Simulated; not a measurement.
# Al2Se8Ge2, revPBE: a self-consistent calculation at fixed positions

Program: an electronic-structure code (development build), plane waves with its own PAW datasets. The cell is a known structure type with other elements put in, at an estimated volume. It was generated, and needn't be a real material.

## Input

Lengths are in Å, energies in eV and positions fractional. Keys for the starting density, mixing and convergence are left out.

```yaml
crystal:
  lattice:
    - [5.963494, 0.0, 0.0]
    - [0.0, 6.027275, 0.0]
    - [0.0, 0.0, 9.620254]
  atoms:
    - { symbol: Al, position: [0.5, 0.0, 0.5] }
    - { symbol: Se, position: [0.2, 0.26, 0.125] }
    - { symbol: Se, position: [0.8, 0.74, 0.125] }
    - { symbol: Se, position: [0.2, 0.74, 0.875] }
    - { symbol: Se, position: [0.8, 0.26, 0.875] }
    - { symbol: Al, position: [0.0, 0.0, 0.0] }
    - { symbol: Se, position: [0.74, 0.8, 0.63] }
    - { symbol: Se, position: [0.26, 0.2, 0.63] }
    - { symbol: Se, position: [0.74, 0.2, 0.37] }
    - { symbol: Se, position: [0.26, 0.8, 0.37] }
    - { symbol: Ge, position: [0.0, 0.5, 0.0] }
    - { symbol: Ge, position: [0.0, 0.0, 0.5] }
kpoints:
  mp_grid: { grid: [3, 3, 2], shift: [0.5, 0.0, 0.5] }
magnetization:
  spin_polarized: false
scf:
  occupations: { method: fermi_dirac, width: 0.0765 }
  lower_state_search: "off"
hamiltonian:
  pseudopotentials: { kind: paw }
  xc: revpbe
basis:
  ecutwfc: 420
```

## Result

- Free energy: -53467.1685 eV per cell, -4455.5974 eV per atom (its zero depends on the PAW datasets)
- Energy extrapolated to zero smearing: -53467.0702 eV per cell
- Valence electrons: 162
- k-points at the start of the run: 4
- Spin: not polarised

Electrons near each atom are the smooth valence density's integral over a sphere (radii in Å: Al 1.40, Se 1.40, Ge 1.40). The spheres may overlap, only waves up to 11 Å⁻¹ are summed, and the values aren't ionic charges.

| Atom | Electrons |
|---|---|
| Al 1 | 2.89 |
| Se 2 | 15.16 |
| Se 3 | 15.16 |
| Se 4 | 15.16 |
| Se 5 | 15.16 |
| Al 6 | 2.63 |
| Se 7 | 15.12 |
| Se 8 | 15.12 |
| Se 9 | 15.12 |
| Se 10 | 15.12 |
| Ge 11 | 13.71 |
| Ge 12 | 13.27 |

Long-wave Fourier components of the smooth valence density, as its integral over the cell times exp(-iG·r), in electrons:

| h k l | d, Å | Re | Im |
|---|---|---|---|
| 0 0 1 | 9.620 | 1.38 | 0.00 |
| 0 1 0 | 6.027 | 18.0 | 0.00 |
| 1 0 0 | 5.963 | 38.9 | 0.00 |
| 0 1 1 | 5.108 | -37.9 | 0.00 |
| 0 1 -1 | 5.108 | -37.9 | 0.00 |
| 1 0 1 | 5.069 | 17.7 | 0.00 |
| 1 0 -1 | 5.069 | 17.7 | 0.00 |
| 0 0 2 | 4.810 | 23.2 | 0.00 |
| 1 1 0 | 4.239 | -2.08 | 0.00 |
| 1 -1 0 | 4.239 | -2.08 | 0.00 |
| 1 1 1 | 3.879 | -19.5 | -1.03 |
| 1 1 -1 | 3.879 | -19.5 | 1.03 |
| 1 -1 1 | 3.879 | -19.5 | 1.03 |
| 1 -1 -1 | 3.879 | -19.5 | -1.03 |

This state isn't known to be the ground state.
